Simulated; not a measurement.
# Ru4YCd, a composed functional: a self-consistent calculation at fixed positions

Program: an electronic-structure code (development build), plane waves with its own PAW datasets. The cell is a known structure type with other elements put in, then strained and with its atoms displaced. It was generated, and needn't be a real material.

## Input

Lengths are in Å, energies in eV and positions fractional. Keys for the starting density, mixing and convergence are left out.

```yaml
crystal:
  lattice:
    - [-0.008841, 3.67082, 3.664774]
    - [3.657351, 1.7e-05, 3.655916]
    - [3.662196, 3.666808, -0.004829]
  atoms:
    - { symbol: Ru, position: [0.634057, 0.5993, 0.614294] }
    - { symbol: Ru, position: [0.131099, 0.62342, 0.60456] }
    - { symbol: Ru, position: [0.648866, 0.611947, 0.099865] }
    - { symbol: Ru, position: [0.625885, 0.141053, 0.613931] }
    - { symbol: "Y", position: [0.229909, 0.253033, 0.234532] }
    - { symbol: Cd, position: [0.014134, 0.980331, 0.997661] }
kpoints:
  mp_grid: { grid: [3, 3, 3], shift: [0, 0, 0] }
magnetization:
  spin_polarized: false
scf:
  occupations: { method: gaussian, width: 0.1689 }
hamiltonian:
  pseudopotentials: { kind: paw }
  xc:
    exchange: pbe
    correlation: pbe
    exx: [{ coeff: 0.301, omega: 0.854 }, { coeff: 0.065 }]
basis:
  ecutwfc: 420
```

## Result

The hybrid ran on the mesh above. Its free energy and density were then corrected to a 4×4×4 mesh, by adding the change that a PBE run showed between the two meshes.

- Free energy: -35633.0218 eV per cell, -5938.8370 eV per atom (its zero depends on the PAW datasets)
- Valence electrons: 95
- k-points at the start of the run: 14
- Spin: not polarised

Electrons near each atom are the smooth valence density's integral over a sphere (radii in Å: Ru 1.40, Y 1.40, Cd 1.40). The spheres may overlap, only waves up to 11 Å⁻¹ are summed, and the values aren't ionic charges.

| Atom | Electrons |
|---|---|
| Ru 1 | 15.42 |
| Ru 2 | 15.41 |
| Ru 3 | 15.39 |
| Ru 4 | 15.43 |
| Y 5 | 9.06 |
| Cd 6 | 18.85 |

Long-wave Fourier components of the smooth valence density, as its integral over the cell times exp(-iG·r), in electrons:

| h k l | d, Å | Re | Im |
|---|---|---|---|
| 1 0 0 | 4.241 | 1.30 | 10.0 |
| 0 0 1 | 4.234 | -1.42 | 9.35 |
| 1 1 1 | 4.227 | -2.93 | -9.26 |
| 0 1 0 | 4.227 | -4.44 | 8.86 |
| 1 0 1 | 3.669 | 8.52 | -2.58 |
| 0 1 1 | 3.664 | 10.3 | 1.65 |
| 1 1 0 | 3.663 | 10.6 | -0.16 |
| 1 0 -1 | 2.595 | 16.6 | 1.16 |
| 1 -1 0 | 2.594 | 15.6 | -6.04 |
| 2 1 1 | 2.594 | 16.1 | -1.41 |
| 1 1 2 | 2.591 | 16.4 | 0.16 |
| 0 1 -1 | 2.591 | 16.3 | 2.71 |
| 1 2 1 | 2.586 | 16.4 | 3.63 |
| 2 0 1 | 2.214 | 17.7 | 12.1 |

This state isn't known to be the ground state.
